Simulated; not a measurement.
# Ga2Na2P4Rb4, r2SCAN: a self-consistent calculation at fixed positions

Program: an electronic-structure code (development build), plane waves with its own PAW datasets. The cell is a known structure type with other elements put in, at an estimated volume, with no exact symmetry. It was generated, and needn't be a real material.

## Input

Lengths are in Å, energies in eV and positions fractional. Keys for the starting density, mixing and convergence are left out.

```yaml
crystal:
  lattice:
    - [-0.06708068, -0.00591528, 6.74578222]
    - [6.90242733, -0.03276132, -0.06930182]
    - [3.44886092, 7.47023357, -3.41423683]
  atoms:
    - { symbol: Ga, position: [0.772646, 0.496763, 0.997115] }
    - { symbol: Ga, position: [0.28111, 0.517141, 0.023667] }
    - { symbol: Na, position: [0.243013, 0.964408, 0.962962] }
    - { symbol: Na, position: [0.718948, 0.972584, 0.997194] }
    - { symbol: P, position: [0.601147, 0.587404, 0.183181] }
    - { symbol: P, position: [0.435016, 0.403408, 0.806217] }
    - { symbol: P, position: [0.909306, 0.777291, 0.81969] }
    - { symbol: P, position: [0.054609, 0.19942, 0.196783] }
    - { symbol: Rb, position: [0.805876, 0.423921, 0.678587] }
    - { symbol: Rb, position: [0.15353, 0.579221, 0.336292] }
    - { symbol: Rb, position: [0.693421, 0.055863, 0.358266] }
    - { symbol: Rb, position: [0.319945, 0.960653, 0.649297] }
kpoints:
  mp_grid: { grid: [3, 3, 3], shift: [0.0, 0.5, 0.0] }
magnetization:
  spin_polarized: false
scf:
  occupations: { method: fermi_dirac }
  lower_state_search: "off"
hamiltonian:
  pseudopotentials: { kind: paw }
  xc: r2scan
basis:
  ecutwfc: 500
```

## Result

- Free energy: -26711.6694 eV per cell, -2225.9725 eV per atom (its zero depends on the PAW datasets)
- Energy extrapolated to zero smearing: -26711.6691 eV per cell
- Valence electrons: 100
- k-points at the start of the run: 14
- Spin: not polarised

Electrons near each atom are the smooth valence density's integral over a sphere (radii in Å: Ga 1.40, Na 1.40, P 1.39, Rb 1.40). The spheres may overlap, only waves up to 11 Å⁻¹ are summed, and the values aren't ionic charges.

| Atom | Electrons |
|---|---|
| Ga 1 | 12.09 |
| Ga 2 | 11.92 |
| Na 3 | 8.30 |
| Na 4 | 8.31 |
| P 5 | 4.52 |
| P 6 | 4.33 |
| P 7 | 4.46 |
| P 8 | 4.36 |
| Rb 9 | 7.51 |
| Rb 10 | 7.47 |
| Rb 11 | 7.49 |
| Rb 12 | 7.48 |

Long-wave Fourier components of the smooth valence density, as its integral over the cell times exp(-iG·r), in electrons:

| h k l | d, Å | Re | Im |
|---|---|---|---|
| 0 0 1 | 7.483 | 30.6 | 1.01 |
| 0 1 0 | 6.290 | -11.4 | 3.49 |
| 0 1 1 | 6.244 | -12.6 | 7.67 |
| 1 0 -1 | 6.154 | -1.13 | 3.45 |
| 1 0 0 | 6.145 | -0.54 | 2.67 |
| 1 -1 -1 | 4.873 | -11.0 | -0.23 |
| 1 1 0 | 4.776 | 1.88 | -0.99 |
| 1 -1 0 | 4.093 | -8.62 | -1.79 |
| 1 -1 -2 | 4.073 | 1.27 | 4.53 |
| 0 1 -1 | 4.062 | -8.64 | 1.58 |
| 1 1 -1 | 4.041 | -9.11 | -1.05 |
| 0 1 2 | 4.025 | -4.42 | 10.3 |
| 1 0 -2 | 4.015 | -1.44 | -2.69 |
| 1 1 1 | 4.011 | 13.4 | -1.59 |

This state isn't known to be the ground state.
